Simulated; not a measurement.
# MoP, PBE with spin-orbit coupling: a self-consistent calculation at fixed positions

Program: an electronic-structure code (development build), plane waves with its own PAW datasets. The cell matches entry 1539074 of the Crystallography Open Database, at 1.010 times its volume per atom.

## Input

Lengths are in Å, energies in eV and positions fractional. Keys for the starting density, mixing and convergence are left out.

```yaml
crystal:
  lattice:
    - [3.233677, 0.0, 0.0]
    - [-1.616838, 2.800446, 0.0]
    - [0.0, 0.0, 3.201571]
  atoms:
    - { symbol: Mo, position: [0.0, 0.0, 0.0] }
    - { symbol: P, position: [0.3333, 0.6667, 0.5] }
kpoints:
  mp_grid: { grid: [6, 6, 6], shift: [0.0, 0.0, 0.5] }
magnetization:
  noncollinear: true
  spin_orbit: true
scf:
  occupations: { method: fermi_dirac }
hamiltonian:
  pseudopotentials: { kind: paw_fr }
  xc: pbe
basis:
  ecutwfc: 420
```

## Result

- Free energy: -5714.2292 eV per cell, -2857.1146 eV per atom (its zero depends on the PAW datasets)
- Energy extrapolated to zero smearing: -5714.2107 eV per cell
- Valence electrons: 19
- k-points at the start of the run: 39
- Spin: spinor wavefunctions, with every site's spin moment under 0.01 μB

Electrons near each atom are the smooth valence density's integral over a sphere (radii in Å: Mo 1.40, P 1.39). The spheres may overlap, only waves up to 11 Å⁻¹ are summed, and the values aren't ionic charges.

| Atom | Electrons |
|---|---|
| Mo 1 | 12.96 |
| P 2 | 5.19 |

Long-wave Fourier components of the smooth valence density, as its integral over the cell times exp(-iG·r), in electrons:

| h k l | d, Å | Re | Im |
|---|---|---|---|
| 0 0 1 | 3.202 | 6.23 | 0.00 |
| 0 1 0 | 2.800 | 6.38 | 1.29 |
| 1 0 0 | 2.800 | 6.38 | -1.29 |
| 1 -1 0 | 2.800 | 6.38 | 1.29 |
| 0 1 1 | 2.108 | 4.99 | -0.42 |
| 0 1 -1 | 2.108 | 4.99 | -0.42 |
| 1 0 1 | 2.108 | 4.99 | 0.42 |
| 1 0 -1 | 2.108 | 4.99 | 0.42 |
| 1 -1 1 | 2.108 | 4.99 | -0.42 |
| 1 -1 -1 | 2.108 | 4.99 | -0.42 |
| 1 1 0 | 1.617 | 2.60 | 0.00 |
| 1 -2 0 | 1.617 | 2.60 | 0.00 |
| 2 -1 0 | 1.617 | 2.60 | 0.00 |
| 0 0 2 | 1.601 | 2.42 | 0.00 |

This state isn't known to be the ground state.
